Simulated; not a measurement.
# DyNi5, r2SCAN: a self-consistent calculation at fixed positions

Program: an electronic-structure code (development build), plane waves with its own PAW datasets. The cell is a known structure type with other elements put in, at an estimated volume. It was generated, and needn't be a real material.

## Input

Lengths are in Å, energies in eV and positions fractional. Keys for the starting density, mixing and convergence are left out.

```yaml
crystal:
  lattice:
    - [4.908904, 0.0, 0.0]
    - [-2.454452, 4.251239, 0.0]
    - [0.0, 0.0, 4.030501]
  atoms:
    - { symbol: Dy, position: [0.0, 0.0, 0.0] }
    - { symbol: Ni, position: [0.5, 0.0, 0.5] }
    - { symbol: Ni, position: [0.5, 0.5, 0.5] }
    - { symbol: Ni, position: [0.0, 0.5, 0.5] }
    - { symbol: Ni, position: [0.3333, 0.6667, 0.0] }
    - { symbol: Ni, position: [0.6666, 0.3333, 0.0] }
kpoints:
  mp_grid: { grid: [4, 4, 5], shift: [0.0, 0.0, 0.5] }
magnetization:
  spin_polarized: false
scf:
  occupations: { method: cold, width: 0.016 }
hamiltonian:
  pseudopotentials: { kind: paw }
  xc: r2scan
basis:
  ecutwfc: 500
```

## Result

- Free energy: -39840.9154 eV per cell, -6640.1526 eV per atom (its zero depends on the PAW datasets)
- Energy extrapolated to zero smearing: -39840.9149 eV per cell
- Valence electrons: 110
- k-points at the start of the run: 42 (the crystal's symmetry wasn't imposed)
- Spin: not polarised

Electrons near each atom are the smooth valence density's integral over a sphere (radii in Å: Dy 1.40, Ni 1.38). The spheres may overlap, only waves up to 11 Å⁻¹ are summed, and the values aren't ionic charges.

| Atom | Electrons |
|---|---|
| Dy 1 | 17.84 |
| Ni 2 | 17.85 |
| Ni 3 | 17.85 |
| Ni 4 | 17.85 |
| Ni 5 | 17.84 |
| Ni 6 | 17.84 |

Long-wave Fourier components of the smooth valence density, as its integral over the cell times exp(-iG·r), in electrons:

| h k l | d, Å | Re | Im |
|---|---|---|---|
| 0 1 0 | 4.251 | -15.7 | 0.00 |
| 1 0 0 | 4.251 | -15.7 | 0.00 |
| 1 -1 0 | 4.251 | -15.7 | 0.00 |
| 0 0 1 | 4.030 | -0.24 | 0.00 |
| 0 1 1 | 2.925 | 12.4 | 0.00 |
| 0 1 -1 | 2.925 | 12.4 | 0.00 |
| 1 0 1 | 2.925 | 12.4 | 0.00 |
| 1 0 -1 | 2.925 | 12.3 | 0.00 |
| 1 -1 1 | 2.925 | 12.3 | 0.00 |
| 1 -1 -1 | 2.925 | 12.4 | 0.00 |
| 1 1 0 | 2.454 | 22.8 | 0.01 |
| 1 -2 0 | 2.454 | 22.8 | 0.01 |
| 2 -1 0 | 2.454 | 22.8 | 0.02 |
| 0 2 0 | 2.126 | 31.1 | 0.00 |

This state isn't known to be the ground state.
